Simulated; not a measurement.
# Rb8I8O24, PBE: a self-consistent calculation at fixed positions

Program: an electronic-structure code (development build), plane waves with its own PAW datasets. The cell is a slab in vacuum. It was generated, and needn't be a real material.

## Input

Lengths are in Å, energies in eV and positions fractional. Keys for the starting density, mixing and convergence are left out.

```yaml
crystal:
  lattice:
    - [6.528003, 0.0, 0.0]
    - [-3.305451, 5.681231, 0.0]
    - [0.0, 0.0, 29.086041]
  atoms:
    - { symbol: Rb, position: [0.24159, 0.719552, 0.058556] }
    - { symbol: Rb, position: [0.580116, 0.453179, 0.144806] }
    - { symbol: Rb, position: [0.926158, 0.061376, 0.249478] }
    - { symbol: Rb, position: [0.254634, 0.707508, 0.340231] }
    - { symbol: Rb, position: [0.597013, 0.410692, 0.425642] }
    - { symbol: Rb, position: [0.902892, 0.0478, 0.522338] }
    - { symbol: Rb, position: [0.254696, 0.709372, 0.603815] }
    - { symbol: Rb, position: [0.621745, 0.424361, 0.693457] }
    - { symbol: I, position: [0.616053, 0.41527, 0.029374] }
    - { symbol: I, position: [0.944519, 0.08821, 0.103047] }
    - { symbol: I, position: [0.272609, 0.799662, 0.211906] }
    - { symbol: I, position: [0.535418, 0.375749, 0.293562] }
    - { symbol: I, position: [0.84416, 0.039343, 0.39728] }
    - { symbol: I, position: [0.249151, 0.758806, 0.470082] }
    - { symbol: I, position: [0.58753, 0.393069, 0.564263] }
    - { symbol: I, position: [0.901599, 0.061998, 0.665313] }
    - { symbol: O, position: [0.731455, 0.286211, 0.066911] }
    - { symbol: O, position: [0.093805, 0.898094, 0.151494] }
    - { symbol: O, position: [0.437388, 0.607533, 0.250052] }
    - { symbol: O, position: [0.709667, 0.165758, 0.328103] }
    - { symbol: O, position: [0.072335, 0.8938, 0.437436] }
    - { symbol: O, position: [0.449537, 0.558663, 0.529951] }
    - { symbol: O, position: [0.762318, 0.229058, 0.616614] }
    - { symbol: O, position: [0.086362, 0.867345, 0.700827] }
    - { symbol: O, position: [0.256016, 0.262979, 0.063228] }
    - { symbol: O, position: [0.571078, 0.90485, 0.161934] }
    - { symbol: O, position: [0.909867, 0.542154, 0.254198] }
    - { symbol: O, position: [0.279711, 0.291642, 0.335668] }
    - { symbol: O, position: [0.546264, 0.889548, 0.414576] }
    - { symbol: O, position: [0.911848, 0.508912, 0.518694] }
    - { symbol: O, position: [0.309264, 0.259492, 0.611138] }
    - { symbol: O, position: [0.62311, 0.885968, 0.702254] }
    - { symbol: O, position: [0.739316, 0.764819, 0.067496] }
    - { symbol: O, position: [0.151408, 0.431192, 0.147538] }
    - { symbol: O, position: [0.383209, 0.051099, 0.25874] }
    - { symbol: O, position: [0.767654, 0.75804, 0.345892] }
    - { symbol: O, position: [0.043982, 0.410935, 0.424517] }
    - { symbol: O, position: [0.402344, 0.051895, 0.520087] }
    - { symbol: O, position: [0.753059, 0.711904, 0.60636] }
    - { symbol: O, position: [0.111791, 0.442826, 0.701779] }
kpoints:
  mp_grid: { grid: [3, 3, 1], shift: [0.5, 0.5, 0.0] }
magnetization:
  spin_polarized: false
scf:
  occupations: { method: fermi_dirac }
  lower_state_search: "off"
hamiltonian:
  pseudopotentials: { kind: paw }
  xc: pbe
basis:
  ecutwfc: 420
```

## Result

- Free energy: -99813.0429 eV per cell, -2495.3261 eV per atom (its zero depends on the PAW datasets)
- Energy extrapolated to zero smearing: -99812.6731 eV per cell
- Valence electrons: 352
- k-points at the start of the run: 5
- Spin: not polarised

Electrons near each atom are the smooth valence density's integral over a sphere (radii in Å: Rb 1.40, I 1.40, O 0.95). The spheres may overlap, only waves up to 11 Å⁻¹ are summed, and the values aren't ionic charges.

| Atom | Electrons |
|---|---|
| Rb 1 | 7.44 |
| Rb 2 | 7.48 |
| Rb 3 | 7.45 |
| Rb 4 | 7.48 |
| Rb 5 | 7.46 |
| Rb 6 | 7.45 |
| Rb 7 | 7.46 |
| Rb 8 | 7.45 |
| I 9 | 15.43 |
| I 10 | 14.80 |
| I 11 | 14.80 |
| I 12 | 14.95 |
| I 13 | 15.28 |
| I 14 | 14.81 |
| I 15 | 14.95 |
| I 16 | 14.86 |
| O 17 | 5.73 |
| O 18 | 5.39 |
| O 19 | 5.44 |
| O 20 | 5.38 |
| O 21 | 5.54 |
| O 22 | 5.53 |
| O 23 | 5.44 |
| O 24 | 5.26 |
| O 25 | 5.51 |
| O 26 | 5.38 |
| O 27 | 5.39 |
| O 28 | 5.57 |
| O 29 | 5.79 |
| O 30 | 5.43 |
| O 31 | 5.46 |
| O 32 | 5.50 |
| O 33 | 5.50 |
| O 34 | 5.36 |
| O 35 | 5.64 |
| O 36 | 5.42 |
| O 37 | 5.46 |
| O 38 | 5.47 |
| O 39 | 5.43 |
| O 40 | 5.25 |

Long-wave Fourier components of the smooth valence density, as its integral over the cell times exp(-iG·r), in electrons:

| h k l | d, Å | Re | Im |
|---|---|---|---|
| 0 0 1 | 29.086 | -78.6 | -85.7 |
| 0 0 2 | 14.543 | 11.0 | -72.8 |
| 0 0 3 | 9.695 | 28.5 | -22.9 |
| 0 0 4 | 7.271 | -8.77 | -10.9 |
| 0 0 5 | 5.817 | -24.0 | -36.2 |
| 0 1 0 | 5.681 | -0.01 | -5.75 |
| 1 -1 0 | 5.678 | 9.24 | -3.37 |
| 1 0 0 | 5.643 | -11.5 | 16.7 |
| 0 1 1 | 5.576 | 1.05 | -11.5 |
| 0 1 -1 | 5.576 | -14.9 | -3.60 |
| 1 -1 1 | 5.573 | 8.97 | 2.62 |
| 1 -1 -1 | 5.573 | 12.3 | -11.7 |
| 1 0 1 | 5.539 | -12.6 | 10.1 |
| 1 0 -1 | 5.539 | 16.5 | -14.4 |

This state isn't known to be the ground state.
